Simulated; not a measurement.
# NaCuMn2F11, r2SCAN: a self-consistent calculation at fixed positions

Program: an electronic-structure code (development build), plane waves with its own PAW datasets. The cell is a known structure type with other elements put in, at an estimated volume. It was generated, and needn't be a real material.

## Input

Lengths are in Å, energies in eV and positions fractional. Keys for the starting density, mixing and convergence are left out.

```yaml
crystal:
  lattice:
    - [4.52620305, 3.35618803, 0.0]
    - [4.52620305, -3.35618803, 0.0]
    - [3.4274849, 0.0, -6.95330791]
  atoms:
    - { symbol: Na, position: [0.0, 0.0, 0.0] }
    - { symbol: Cu, position: [0.0, 0.0, 0.5] }
    - { symbol: Mn, position: [0.50626, 0.50626, 0.76292] }
    - { symbol: Mn, position: [0.49374, 0.49374, 0.23708] }
    - { symbol: F, position: [0.5, 0.5, 0.5] }
    - { symbol: F, position: [0.3281, 0.6719, 0.0] }
    - { symbol: F, position: [0.6719, 0.3281, 0.0] }
    - { symbol: F, position: [0.2454, 0.2454, 0.351] }
    - { symbol: F, position: [0.7546, 0.7546, 0.649] }
    - { symbol: F, position: [0.2671, 0.2671, 0.8907] }
    - { symbol: F, position: [0.7329, 0.7329, 0.1093] }
    - { symbol: F, position: [0.2215, 0.8121, 0.6846] }
    - { symbol: F, position: [0.1879, 0.7785, 0.3154] }
    - { symbol: F, position: [0.7785, 0.1879, 0.3154] }
    - { symbol: F, position: [0.8121, 0.2215, 0.6846] }
kpoints:
  mp_grid: { grid: [4, 4, 3], shift: [0.5, 0.5, 0.5] }
magnetization:
  spin_polarized: false
scf:
  occupations: { method: methfessel_paxton, width: 0.0128 }
  lower_state_search: "off"
hamiltonian:
  pseudopotentials: { kind: paw }
  xc: r2scan
basis:
  ecutwfc: 500
```

## Result

- Free energy: -24830.5678 eV per cell, -1655.3712 eV per atom (its zero depends on the PAW datasets)
- Energy extrapolated to zero smearing: -24830.5677 eV per cell
- Valence electrons: 135
- k-points at the start of the run: 16
- Spin: not polarised

Electrons near each atom are the smooth valence density's integral over a sphere (radii in Å: Na 1.40, Cu 1.40, Mn 1.40, F 0.96). The spheres may overlap, only waves up to 11 Å⁻¹ are summed, and the values aren't ionic charges.

| Atom | Electrons |
|---|---|
| Na 1 | 8.42 |
| Cu 2 | 18.49 |
| Mn 3 | 14.27 |
| Mn 4 | 14.27 |
| F 5 | 6.65 |
| F 6 | 6.64 |
| F 7 | 6.64 |
| F 8 | 6.66 |
| F 9 | 6.66 |
| F 10 | 6.64 |
| F 11 | 6.64 |
| F 12 | 6.65 |
| F 13 | 6.65 |
| F 14 | 6.65 |
| F 15 | 6.65 |

Long-wave Fourier components of the smooth valence density, as its integral over the cell times exp(-iG·r), in electrons:

| h k l | d, Å | Re | Im |
|---|---|---|---|
| 0 0 1 | 6.953 | -8.83 | 0.00 |
| 0 1 0 | 5.173 | -6.86 | 0.00 |
| 1 0 0 | 5.173 | -6.86 | 0.00 |
| 0 1 1 | 4.857 | -17.2 | 0.00 |
| 1 0 1 | 4.857 | -17.2 | 0.00 |
| 1 1 1 | 4.471 | -8.05 | 0.00 |
| 1 1 0 | 4.060 | 64.2 | 0.00 |
| 0 1 -1 | 3.683 | -11.3 | 0.00 |
| 1 0 -1 | 3.683 | -11.3 | 0.00 |
| 1 1 2 | 3.519 | -1.13 | 0.00 |
| 0 0 2 | 3.477 | 1.17 | 0.00 |
| 0 1 2 | 3.356 | 48.6 | 0.00 |
| 1 0 2 | 3.356 | 48.6 | 0.00 |
| 1 -1 0 | 3.356 | 46.1 | 0.00 |

This state isn't known to be the ground state.
